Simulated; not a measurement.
# Cu2O4Cr2, r2SCAN +U: a self-consistent calculation at fixed positions

Program: an electronic-structure code (development build), plane waves with its own PAW datasets. The cell matches entry 8104065 of the Crystallography Open Database, at 1.044 times its volume per atom.

## Input

Lengths are in Å, energies in eV and positions fractional. Keys for the starting density, mixing and convergence are left out.

```yaml
crystal:
  lattice:
    - [3.01705914, 0.0, 0.0]
    - [-1.50852957, 2.61285032, 0.0]
    - [0.0, 0.0, 11.56505523]
  atoms:
    - { symbol: Cu, position: [0.3333, 0.6667, 0.25], spin: 1.0 }
    - { symbol: Cu, position: [0.6666, 0.3333, 0.75], spin: -1.0 }
    - { symbol: O, position: [0.3333, 0.6667, 0.0881] }
    - { symbol: O, position: [0.6666, 0.3333, 0.5881] }
    - { symbol: O, position: [0.3333, 0.6667, 0.4119] }
    - { symbol: O, position: [0.6667, 0.3334, 0.9119] }
    - { symbol: Cr, position: [0.0, 0.0, 0.0], spin: 3.0 }
    - { symbol: Cr, position: [0.0, 0.0, 0.5], spin: -3.0 }
kpoints:
  mp_grid: { grid: [7, 7, 2], shift: [0.0, 0.0, 0.0] }
magnetization:
  spin_polarized: true
scf:
  occupations: { method: cold, width: 0.0358 }
hamiltonian:
  pseudopotentials: { kind: paw }
  xc: r2scan
  hubbard:
    projectors: all-electron-ortho-atomic
    sites:
      - { species: Cr, l: d, u_eff: 2.31 }
      - { species: Cu, l: d, u_eff: 4.51 }
basis:
  ecutwfc: 500
```

## Result

- Free energy: -22302.1785 eV per cell, -2787.7723 eV per atom (its zero depends on the PAW datasets)
- Energy extrapolated to zero smearing: -22302.1785 eV per cell
- Valence electrons: 90
- k-points at the start of the run: 50
- Spin: collinear
- Total spin moment of the cell: about 0.0 μB

Electrons near each atom are the smooth valence density's integral over a sphere (radii in Å: Cu 1.40, O 0.95, Cr 1.40). The spheres may overlap, only waves up to 11 Å⁻¹ are summed, and the values aren't ionic charges. The spin moments are the program's own, from other spheres that don't overlap.

| Atom | Electrons | Spin moment, μB |
|---|---|---|
| Cu 1 | 18.82 | 0.00 |
| Cu 2 | 18.82 | 0.00 |
| O 3 | 5.78 | -0.02 |
| O 4 | 5.78 | 0.02 |
| O 5 | 5.78 | 0.02 |
| O 6 | 5.78 | -0.02 |
| Cr 7 | 13.81 | 2.52 |
| Cr 8 | 13.81 | -2.53 |

Long-wave Fourier components of the smooth valence density, as its integral over the cell times exp(-iG·r), in electrons:

| h k l | d, Å | Re | Im |
|---|---|---|---|
| 0 0 2 | 5.782 | -0.59 | 0.00 |
| 0 0 4 | 2.891 | 36.3 | 0.00 |
| 0 1 0 | 2.613 | -4.93 | 0.00 |
| 1 0 0 | 2.613 | -4.94 | -0.01 |
| 1 -1 0 | 2.613 | -4.94 | -0.01 |
| 0 1 1 | 2.549 | 30.5 | 0.00 |
| 0 1 -1 | 2.549 | -30.5 | 0.00 |
| 1 0 1 | 2.549 | -30.5 | -0.01 |
| 1 0 -1 | 2.549 | 30.5 | 0.01 |
| 1 -1 1 | 2.549 | 30.5 | 0.01 |
| 1 -1 -1 | 2.549 | -30.5 | -0.01 |
| 0 1 2 | 2.381 | 25.2 | 0.00 |
| 0 1 -2 | 2.381 | 25.2 | 0.00 |
| 1 0 2 | 2.381 | 25.2 | 0.01 |

This state isn't known to be the ground state.
